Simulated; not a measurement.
# Fe4C4O12N, a composed functional: a self-consistent calculation at fixed positions

Program: an electronic-structure code (development build), plane waves with its own PAW datasets. The cell is a crystal's, with a point defect. It was generated, and needn't be a real material.

## Input

Lengths are in Å, energies in eV and positions fractional. Keys for the starting density, mixing and convergence are left out.

```yaml
crystal:
  lattice:
    - [6.553089, 3.78319, -0.000321]
    - [-2.185019, 3.784326, -0.000306]
    - [-2.184698, 1.26128, 4.24874]
  atoms:
    - { symbol: Fe, position: [0.998784, 0.989588, 0.990018] }
    - { symbol: Fe, position: [0.506382, 0.506369, 0.000648] }
    - { symbol: Fe, position: [0.258742, 0.224617, 0.506726] }
    - { symbol: Fe, position: [0.750518, 0.736553, 0.50971] }
    - { symbol: C, position: [0.1225, 0.619047, 0.750461] }
    - { symbol: C, position: [0.637841, 0.106655, 0.776662] }
    - { symbol: C, position: [0.382156, 0.881491, 0.257064] }
    - { symbol: C, position: [0.874106, 0.364184, 0.25638] }
    - { symbol: O, position: [0.278696, 0.455969, 0.762684] }
    - { symbol: O, position: [0.771449, 0.996854, 0.745958] }
    - { symbol: O, position: [0.123, 0.912117, 0.741655] }
    - { symbol: O, position: [0.632169, 0.404556, 0.740763] }
    - { symbol: O, position: [0.482432, 0.972517, 0.758048] }
    - { symbol: O, position: [0.982196, 0.484364, 0.765452] }
    - { symbol: O, position: [0.231217, 0.014133, 0.265826] }
    - { symbol: O, position: [0.730317, 0.508726, 0.257355] }
    - { symbol: O, position: [0.378237, 0.582551, 0.255749] }
    - { symbol: O, position: [0.879998, 0.084137, 0.250963] }
    - { symbol: O, position: [0.010908, 0.540407, 0.244568] }
    - { symbol: O, position: [0.530202, 0.007774, 0.269495] }
    - { symbol: "N", position: [0.542994, 0.008391, 0.504183] }
kpoints:
  mp_grid: { grid: [3, 5, 4], shift: [0.0, 0.0, 0.0] }
magnetization:
  spin_polarized: false
scf:
  occupations: { method: methfessel_paxton, width: 0.0913 }
  lower_state_search: "off"
hamiltonian:
  pseudopotentials: { kind: paw }
  xc: { exchange: r2scan, correlation: pbe }
total_charge: -1
basis:
  ecutwfc: 500
```

## Result

- Free energy: -26108.7780 eV per cell, -1243.2751 eV per atom (its zero depends on the PAW datasets)
- Energy extrapolated to zero smearing: -26108.7764 eV per cell
- Valence electrons: 158
- k-points at the start of the run: 31
- Spin: not polarised

Electrons near each atom are the smooth valence density's integral over a sphere (radii in Å: Fe 1.40, C 1.06, O 0.95, N 1.02). The spheres may overlap, only waves up to 11 Å⁻¹ are summed, and the values aren't ionic charges.

| Atom | Electrons |
|---|---|
| Fe 1 | 17.59 |
| Fe 2 | 17.44 |
| Fe 3 | 17.57 |
| Fe 4 | 17.78 |
| C 5 | 6.20 |
| C 6 | 6.86 |
| C 7 | 6.23 |
| C 8 | 6.36 |
| O 9 | 6.06 |
| O 10 | 6.40 |
| O 11 | 6.21 |
| O 12 | 6.28 |
| O 13 | 6.39 |
| O 14 | 6.25 |
| O 15 | 6.18 |
| O 16 | 6.23 |
| O 17 | 6.12 |
| O 18 | 6.21 |
| O 19 | 6.16 |
| O 20 | 6.89 |
| N 21 | 6.99 |

Long-wave Fourier components of the smooth valence density, as its integral over the cell times exp(-iG·r), in electrons:

| h k l | d, Å | Re | Im |
|---|---|---|---|
| 1 0 0 | 7.254 | -4.98 | 3.20 |
| 0 0 1 | 4.249 | -4.72 | 2.32 |
| 1 0 -1 | 4.229 | 5.47 | -1.25 |
| 0 1 0 | 3.886 | 5.36 | 0.98 |
| 0 1 1 | 3.886 | -4.88 | 2.36 |
| 1 1 0 | 3.628 | -2.70 | -0.84 |
| 1 -1 -1 | 3.628 | 3.90 | 1.47 |
| 2 0 0 | 3.627 | 3.22 | -0.86 |
| 1 0 1 | 3.281 | 4.58 | 0.31 |
| 1 -1 0 | 3.254 | 26.0 | -3.42 |
| 1 1 1 | 3.253 | 31.5 | 0.97 |
| 2 0 -1 | 3.253 | 27.4 | 1.40 |
| 2 -1 -1 | 2.842 | -1.43 | 0.44 |
| 2 1 0 | 2.842 | 2.97 | 2.05 |

This state isn't known to be the ground state.
